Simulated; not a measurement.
# EuSi2Au2, r2SCAN +U with spin-orbit coupling: a self-consistent calculation at fixed positions

Program: an electronic-structure code (development build), plane waves with its own PAW datasets. The cell is a known structure type with other elements put in, at an estimated volume. It was generated, and needn't be a real material.

## Input

Lengths are in Å, energies in eV and positions fractional. Keys for the starting density, mixing and convergence are left out.

```yaml
crystal:
  lattice:
    - [0.0, 4.349513, 0.0]
    - [4.349513, 0.0, 0.0]
    - [2.174756, 2.174756, -5.150074]
  atoms:
    - { symbol: Eu, position: [0.0, 0.0, 0.0], spin: 7, spin_axis: [0.36255, 0.36255, -0.85856] }
    - { symbol: Si, position: [0.39, 0.39, 0.22] }
    - { symbol: Si, position: [0.61, 0.61, 0.78] }
    - { symbol: Au, position: [0.75, 0.25, 0.5] }
    - { symbol: Au, position: [0.25, 0.75, 0.5] }
kpoints:
  mp_grid: { grid: [5, 5, 4], shift: [0.5, 0.5, 0.5] }
magnetization:
  noncollinear: true
  spin_orbit: true
scf:
  occupations: { method: fermi_dirac, width: 0.0896 }
hamiltonian:
  pseudopotentials: { kind: paw_fr }
  xc: r2scan
  hubbard:
    projectors: all-electron-ortho-atomic
    sites: [{ species: Eu, l: f, u_eff: 7.38 }]
basis:
  ecutwfc: 500
```

## Result

- Free energy: -36319.4250 eV per cell, -7263.8850 eV per atom (its zero depends on the PAW datasets)
- Energy extrapolated to zero smearing: -36319.4054 eV per cell
- Valence electrons: 63
- k-points at the start of the run: 30
- Spin: spinor wavefunctions
- Total spin moment of the cell: about (2.5, 2.5, -6.0) μB

Electrons near each atom are the smooth valence density's integral over a sphere (radii in Å: Eu 1.40, Si 1.40, Au 1.40). The spheres may overlap, only waves up to 11 Å⁻¹ are summed, and the values aren't ionic charges. The spin moments are the program's own, under a smooth weight round each atom that overlaps its neighbours', so an atom can show some of a neighbour's spin and they needn't add up to the total.

| Atom | Electrons | Spin moment (x, y, z), μB |
|---|---|---|
| Eu 1 | 14.88 | 2.37, 2.37, -5.61 |
| Si 2 | 3.51 | 0.00, 0.00, 0.01 |
| Si 3 | 3.51 | 0.00, 0.00, 0.01 |
| Au 4 | 17.98 | 0.00, 0.00, 0.01 |
| Au 5 | 17.98 | 0.00, 0.00, 0.01 |

Eigenvalues of the Hubbard occupation matrices (spin and orbital together):

- Eu 1 4f: 0.00 0.00 0.00 0.00 0.00 0.00 0.00 0.99 0.99 0.99 0.99 1.00 1.00 1.00

Long-wave Fourier components of the smooth valence density, as its integral over the cell times exp(-iG·r), in electrons:

| h k l | d, Å | Re | Im |
|---|---|---|---|
| 0 0 1 | 5.150 | -17.3 | 0.00 |
| 0 1 0 | 4.007 | 9.02 | 0.00 |
| 1 0 0 | 4.007 | 9.02 | 0.00 |
| 0 1 1 | 4.007 | 9.02 | 0.00 |
| 1 0 1 | 4.007 | 9.02 | 0.00 |
| 1 -1 0 | 3.076 | -11.7 | 0.00 |
| 1 1 1 | 3.076 | -11.7 | 0.00 |
| 0 1 -1 | 2.695 | 9.46 | 0.00 |
| 1 0 -1 | 2.695 | 9.46 | 0.00 |
| 0 1 2 | 2.695 | 9.47 | 0.00 |
| 1 0 2 | 2.695 | 9.47 | 0.00 |
| 1 1 0 | 2.640 | 29.6 | 0.00 |
| 1 -1 1 | 2.640 | 29.6 | 0.00 |
| 1 -1 -1 | 2.640 | 29.6 | 0.00 |

This state isn't known to be the ground state.
